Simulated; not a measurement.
# Ti2Ge3Al, PBE with spin-orbit coupling: a self-consistent calculation at fixed positions

Program: an electronic-structure code (development build), plane waves with its own PAW datasets. The cell is a crystal's, with a point defect. It was generated, and needn't be a real material.

## Input

Lengths are in Å, energies in eV and positions fractional. Keys for the starting density, mixing and convergence are left out.

```yaml
crystal:
  lattice:
    - [-0.176053, 2.724415, 4.465973]
    - [-0.063838, -2.333149, 4.236968]
    - [4.552913, 2.429908, -0.009212]
  atoms:
    - { symbol: Ti, position: [0.00692, 0.992788, 0.976421], spin: 1, spin_axis: [0.71526, 0.60425, 0.35111] }
    - { symbol: Ti, position: [0.238486, 0.228389, 0.545856], spin: 1, spin_axis: [-0.88322, -0.20689, 0.42086] }
    - { symbol: Ge, position: [0.63261, 0.305639, 0.688658] }
    - { symbol: Al, position: [0.365089, 0.630274, 0.341277] }
    - { symbol: Ge, position: [0.636642, 0.896484, 0.845151] }
    - { symbol: Ge, position: [0.888846, 0.548288, 0.159159] }
kpoints:
  mp_grid: { grid: [4, 5, 4], shift: [0.5, 0.0, 0.0] }
magnetization:
  noncollinear: true
  spin_orbit: true
scf:
  occupations: { method: gaussian, width: 0.013 }
hamiltonian:
  pseudopotentials: { kind: paw_fr }
  xc: pbe
basis:
  ecutwfc: 420
```

## Result

- Free energy: -18422.5596 eV per cell, -3070.4266 eV per atom (its zero depends on the PAW datasets)
- Energy extrapolated to zero smearing: -18422.5595 eV per cell
- Valence electrons: 69
- k-points at the start of the run: 80
- Spin: spinor wavefunctions, with every site's spin moment under 0.01 μB

Electrons near each atom are the smooth valence density's integral over a sphere (radii in Å: Ti 1.40, Ge 1.40, Al 1.40). The spheres may overlap, only waves up to 11 Å⁻¹ are summed, and the values aren't ionic charges.

| Atom | Electrons |
|---|---|
| Ti 1 | 11.06 |
| Ti 2 | 10.96 |
| Ge 3 | 13.13 |
| Al 4 | 2.23 |
| Ge 5 | 13.18 |
| Ge 6 | 13.15 |

Long-wave Fourier components of the smooth valence density, as its integral over the cell times exp(-iG·r), in electrons:

| h k l | d, Å | Re | Im |
|---|---|---|---|
| 0 0 1 | 4.601 | 7.95 | 13.5 |
| 1 1 0 | 4.334 | -9.57 | 0.41 |
| 1 0 0 | 4.173 | 2.56 | 13.8 |
| 1 0 1 | 3.969 | 5.21 | -3.81 |
| 0 1 0 | 3.832 | 3.63 | -7.80 |
| 0 1 -1 | 3.807 | -1.36 | 2.69 |
| 1 1 -1 | 3.239 | 8.51 | -7.60 |
| 1 1 1 | 3.077 | -7.61 | 5.84 |
| 1 0 -1 | 2.618 | 13.8 | 25.3 |
| 2 1 0 | 2.554 | -3.24 | -6.00 |
| 1 -1 1 | 2.520 | -6.99 | 6.10 |
| 0 1 1 | 2.487 | 13.0 | 24.4 |
| 1 0 2 | 2.470 | 9.87 | -20.2 |
| 0 1 -2 | 2.467 | 21.1 | -19.1 |

This state isn't known to be the ground state.
